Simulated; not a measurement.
# P8Cu4, r2SCAN: a self-consistent calculation at fixed positions

Program: an electronic-structure code (development build), plane waves with its own PAW datasets. The cell is disordered. It was generated, and needn't be a real material.

## Input

Lengths are in Å, energies in eV and positions fractional. Keys for the starting density, mixing and convergence are left out.

```yaml
crystal:
  lattice:
    - [6.474657, 0.601688, -0.507615]
    - [0.106907, 7.080179, 0.502792]
    - [-0.459192, 1.163102, 4.651536]
  atoms:
    - { symbol: P, position: [0.308982, 0.048032, 0.006468] }
    - { symbol: P, position: [0.718464, 0.665269, 0.594999] }
    - { symbol: P, position: [0.859121, 0.990103, 0.920567] }
    - { symbol: P, position: [0.062284, 0.690013, 0.856243] }
    - { symbol: Cu, position: [0.04166, 0.031344, 0.427005] }
    - { symbol: Cu, position: [0.248162, 0.673287, 0.39176] }
    - { symbol: Cu, position: [0.581198, 0.36276, 0.473191] }
    - { symbol: Cu, position: [0.017938, 0.364407, 0.630115] }
    - { symbol: P, position: [0.526153, 0.995818, 0.521923] }
    - { symbol: P, position: [0.453387, 0.637087, 0.931243] }
    - { symbol: P, position: [0.216341, 0.343269, 0.167129] }
    - { symbol: P, position: [0.821482, 0.379373, 0.070085] }
kpoints:
  mp_grid: { grid: [3, 3, 4], shift: [0.0, 0.5, 0.0] }
magnetization:
  spin_polarized: false
scf:
  occupations: { method: fermi_dirac }
  lower_state_search: "off"
hamiltonian:
  pseudopotentials: { kind: paw }
  xc: r2scan
basis:
  ecutwfc: 500
```

## Result

- Free energy: -32590.2622 eV per cell, -2715.8552 eV per atom (its zero depends on the PAW datasets)
- Energy extrapolated to zero smearing: -32590.1632 eV per cell
- Valence electrons: 116
- k-points at the start of the run: 19
- Spin: not polarised

Electrons near each atom are the smooth valence density's integral over a sphere (radii in Å: P 1.39, Cu 1.40). The spheres may overlap, only waves up to 11 Å⁻¹ are summed, and the values aren't ionic charges.

| Atom | Electrons |
|---|---|
| P 1 | 4.17 |
| P 2 | 4.45 |
| P 3 | 4.14 |
| P 4 | 4.53 |
| Cu 5 | 18.29 |
| Cu 6 | 18.24 |
| Cu 7 | 18.28 |
| Cu 8 | 18.29 |
| P 9 | 4.27 |
| P 10 | 4.29 |
| P 11 | 4.47 |
| P 12 | 4.35 |

Long-wave Fourier components of the smooth valence density, as its integral over the cell times exp(-iG·r), in electrons:

| h k l | d, Å | Re | Im |
|---|---|---|---|
| 0 1 0 | 6.671 | -13.5 | -11.4 |
| 1 0 0 | 6.372 | 18.3 | -14.7 |
| 1 1 0 | 5.015 | 28.5 | -7.20 |
| 0 0 1 | 4.500 | -46.4 | -5.28 |
| 0 1 1 | 4.473 | 14.9 | 3.20 |
| 1 -1 0 | 4.286 | -4.24 | 4.24 |
| 1 0 -1 | 4.054 | 5.17 | -1.22 |
| 1 -1 -1 | 3.813 | 7.34 | 7.05 |
| 1 1 1 | 3.526 | -16.4 | -21.9 |
| 1 0 1 | 3.387 | -18.3 | 13.0 |
| 0 2 0 | 3.336 | 3.37 | 9.63 |
| 0 1 -1 | 3.267 | -0.54 | 16.5 |
| 0 2 1 | 3.235 | -15.0 | -11.4 |
| 1 1 -1 | 3.197 | -32.9 | 24.9 |

This state isn't known to be the ground state.
